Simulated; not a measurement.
# SrAu5, a composed functional: a self-consistent calculation at fixed positions

Program: an electronic-structure code (development build), plane waves with its own PAW datasets. The cell is strained, with displaced atoms. It was generated, and needn't be a real material.

## Input

Lengths are in Å, energies in eV and positions fractional. Keys for the starting density, mixing and convergence are left out.

```yaml
crystal:
  lattice:
    - [2.767035, 4.962949, -0.137434]
    - [-2.948878, 5.067937, -0.171012]
    - [0.027545, -0.146085, 4.632075]
  atoms:
    - { symbol: Sr, position: [0.984086, 0.009767, 0.979508] }
    - { symbol: Au, position: [0.40169, 0.309757, 0.030435] }
    - { symbol: Au, position: [0.600176, 0.716274, 0.938933] }
    - { symbol: Au, position: [0.535038, 0.49981, 0.494408] }
    - { symbol: Au, position: [0.472626, 0.022797, 0.564658] }
    - { symbol: Au, position: [0.015201, 0.482515, 0.517548] }
kpoints:
  mp_grid: { grid: [4, 4, 4], shift: [0.5, 0.5, 0.0] }
magnetization:
  spin_polarized: false
scf:
  occupations: { method: fermi_dirac }
  lower_state_search: "off"
hamiltonian:
  pseudopotentials: { kind: paw }
  xc:
    exchange: { pbe: { weight: 1.0, kappa: 1.141, mu: 0.1302 } }
    correlation: lyp
basis:
  ecutwfc: 420
```

## Result

- Free energy: -68448.0043 eV per cell, -11408.0007 eV per atom (its zero depends on the PAW datasets)
- Energy extrapolated to zero smearing: -68447.9763 eV per cell
- Valence electrons: 105
- k-points at the start of the run: 32
- Spin: not polarised

Electrons near each atom are the smooth valence density's integral over a sphere (radii in Å: Sr 1.40, Au 1.40). The spheres may overlap, only waves up to 11 Å⁻¹ are summed, and the values aren't ionic charges.

| Atom | Electrons |
|---|---|
| Sr 1 | 8.02 |
| Au 2 | 17.95 |
| Au 3 | 18.09 |
| Au 4 | 18.00 |
| Au 5 | 18.08 |
| Au 6 | 17.85 |

Long-wave Fourier components of the smooth valence density, as the integral over the cell of the density times exp(-iG·r), in electrons:

| h k l | d, Å | Re | Im |
|---|---|---|---|
| 0 1 0 | 5.040 | -18.0 | -3.74 |
| 1 1 0 | 5.006 | -19.3 | -2.94 |
| 1 0 0 | 4.887 | -33.7 | 0.10 |
| 0 0 1 | 4.625 | -8.61 | 10.9 |
| 1 1 -1 | 3.507 | 2.70 | 12.8 |
| 0 1 -1 | 3.478 | 18.5 | -2.01 |
| 1 0 -1 | 3.396 | -0.18 | 5.06 |
| 0 1 1 | 3.342 | 5.85 | 7.29 |
| 1 0 1 | 3.324 | -6.53 | -3.68 |
| 1 1 1 | 3.297 | 15.9 | -2.70 |
| 1 2 0 | 2.928 | 15.8 | 1.22 |
| 1 -1 0 | 2.856 | 11.1 | -1.61 |
| 2 1 0 | 2.837 | 11.9 | 6.72 |
| 1 2 -1 | 2.543 | 31.2 | -7.41 |

This state isn't known to be the ground state.
